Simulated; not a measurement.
# GeS4SrLi2, PBE: a self-consistent calculation at fixed positions

Program: an electronic-structure code (development build), plane waves with its own PAW datasets. The cell is a slab in vacuum. It was generated, and needn't be a real material.

## Input

Lengths are in Å, energies in eV and positions fractional. Keys for the starting density, mixing and convergence are left out.

```yaml
crystal:
  lattice:
    - [6.159194, 0.0, 0.0]
    - [-2.341673, -5.695183, 0.0]
    - [0.0, 0.0, 13.453555]
  atoms:
    - { symbol: Ge, position: [0.17115, 0.847481, 0.322026] }
    - { symbol: S, position: [0.773135, 0.820288, 0.336616] }
    - { symbol: S, position: [0.069337, 0.40553, 0.322186] }
    - { symbol: S, position: [0.283162, 0.039439, 0.180998] }
    - { symbol: S, position: [0.758657, 0.591634, 0.091846] }
    - { symbol: Sr, position: [0.885781, 0.174951, 0.123722] }
    - { symbol: Li, position: [0.518353, 0.487484, 0.220868] }
    - { symbol: Li, position: [0.262183, 0.842399, 0.013708] }
kpoints:
  mp_grid: { grid: [3, 3, 1], shift: [0.0, 0.0, 0.0] }
magnetization:
  spin_polarized: false
scf:
  occupations: { method: fermi_dirac }
  lower_state_search: "off"
hamiltonian:
  pseudopotentials: { kind: paw }
  xc: pbe
basis:
  ecutwfc: 420
```

## Result

- Free energy: -11860.5181 eV per cell, -1482.5648 eV per atom (its zero depends on the PAW datasets)
- Energy extrapolated to zero smearing: -11860.4370 eV per cell
- Valence electrons: 54
- k-points at the start of the run: 5
- Spin: not polarised

Electrons near each atom are the smooth valence density's integral over a sphere (radii in Å: Ge 1.40, S 1.32, Sr 1.40, Li 1.40). The spheres may overlap, only waves up to 11 Å⁻¹ are summed, and the values aren't ionic charges.

| Atom | Electrons |
|---|---|
| Ge 1 | 12.76 |
| S 2 | 5.09 |
| S 3 | 5.06 |
| S 4 | 5.37 |
| S 5 | 5.19 |
| Sr 6 | 7.97 |
| Li 7 | 2.74 |
| Li 8 | 2.28 |

Long-wave Fourier components of the smooth valence density, as its integral over the cell times exp(-iG·r), in electrons:

| h k l | d, Å | Re | Im |
|---|---|---|---|
| 0 0 1 | 13.454 | 5.65 | -40.7 |
| 0 0 2 | 6.727 | -14.4 | 0.13 |
| 1 0 0 | 5.697 | 13.3 | -4.57 |
| 0 1 0 | 5.695 | 7.62 | 8.26 |
| 1 0 1 | 5.246 | -7.10 | -3.83 |
| 1 0 -1 | 5.246 | 3.86 | 16.8 |
| 0 1 1 | 5.245 | 5.14 | -12.7 |
| 0 1 -1 | 5.245 | -6.68 | 0.21 |
| 1 -1 0 | 5.116 | -1.99 | -8.84 |
| 1 -1 1 | 4.782 | -6.41 | 1.32 |
| 1 -1 -1 | 4.782 | 7.42 | -0.55 |
| 0 0 3 | 4.484 | 10.8 | -3.77 |
| 1 0 2 | 4.347 | 6.78 | 11.6 |
| 1 0 -2 | 4.347 | -13.5 | 3.54 |

This state isn't known to be the ground state.
